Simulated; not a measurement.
# LaAsGa5, PBE: a self-consistent calculation at fixed positions

Program: an electronic-structure code (development build), plane waves with its own PAW datasets. The cell is a known structure type with other elements put in, at an estimated volume. It was generated, and needn't be a real material.

## Input

Lengths are in Å, energies in eV and positions fractional. Keys for the starting density, mixing and convergence are left out.

```yaml
crystal:
  lattice:
    - [4.367361, 0.0, 0.0]
    - [0.0, 4.367361, 0.0]
    - [0.0, 0.0, 7.01175]
  atoms:
    - { symbol: La, position: [0.0, 0.0, 0.0] }
    - { symbol: As, position: [0.0, 0.0, 0.5] }
    - { symbol: Ga, position: [0.5, 0.5, 0.0] }
    - { symbol: Ga, position: [0.5, 0.0, 0.30735] }
    - { symbol: Ga, position: [0.0, 0.5, 0.30735] }
    - { symbol: Ga, position: [0.5, 0.0, 0.69265] }
    - { symbol: Ga, position: [0.0, 0.5, 0.69265] }
kpoints:
  mp_grid: { grid: [4, 4, 3], shift: [0.5, 0.5, 0.0] }
magnetization:
  spin_polarized: false
scf:
  occupations: { method: gaussian, width: 0.2306 }
  lower_state_search: "off"
hamiltonian:
  pseudopotentials: { kind: paw }
  xc: pbe
basis:
  ecutwfc: 420
```

## Result

- Free energy: -30021.9953 eV per cell, -4288.8565 eV per atom (its zero depends on the PAW datasets)
- Energy extrapolated to zero smearing: -30021.9627 eV per cell
- Valence electrons: 91
- k-points at the start of the run: 6
- Spin: not polarised

Electrons near each atom are the smooth valence density's integral over a sphere (radii in Å: La 1.40, As 1.40, Ga 1.40). The spheres may overlap, only waves up to 11 Å⁻¹ are summed, and the values aren't ionic charges.

| Atom | Electrons |
|---|---|
| La 1 | 8.40 |
| As 2 | 14.36 |
| Ga 3 | 11.94 |
| Ga 4 | 12.06 |
| Ga 5 | 12.06 |
| Ga 6 | 12.06 |
| Ga 7 | 12.06 |

Long-wave Fourier components of the smooth valence density, as its integral over the cell times exp(-iG·r), in electrons:

| h k l | d, Å | Re | Im |
|---|---|---|---|
| 0 0 1 | 7.012 | -9.70 | 0.00 |
| 0 1 0 | 4.367 | 7.94 | 0.00 |
| 1 0 0 | 4.367 | 7.94 | 0.00 |
| 0 1 1 | 3.707 | -15.9 | 0.00 |
| 0 1 -1 | 3.707 | -15.9 | 0.00 |
| 1 0 1 | 3.707 | -15.9 | 0.00 |
| 1 0 -1 | 3.707 | -15.9 | 0.00 |
| 0 0 2 | 3.506 | -3.50 | 0.00 |
| 1 1 0 | 3.088 | -13.3 | 0.00 |
| 1 -1 0 | 3.088 | -13.3 | 0.00 |
| 1 1 1 | 2.826 | 15.0 | 0.00 |
| 1 1 -1 | 2.826 | 15.0 | 0.00 |
| 1 -1 1 | 2.826 | 15.0 | 0.00 |
| 1 -1 -1 | 2.826 | 15.0 | 0.00 |

This state isn't known to be the ground state.
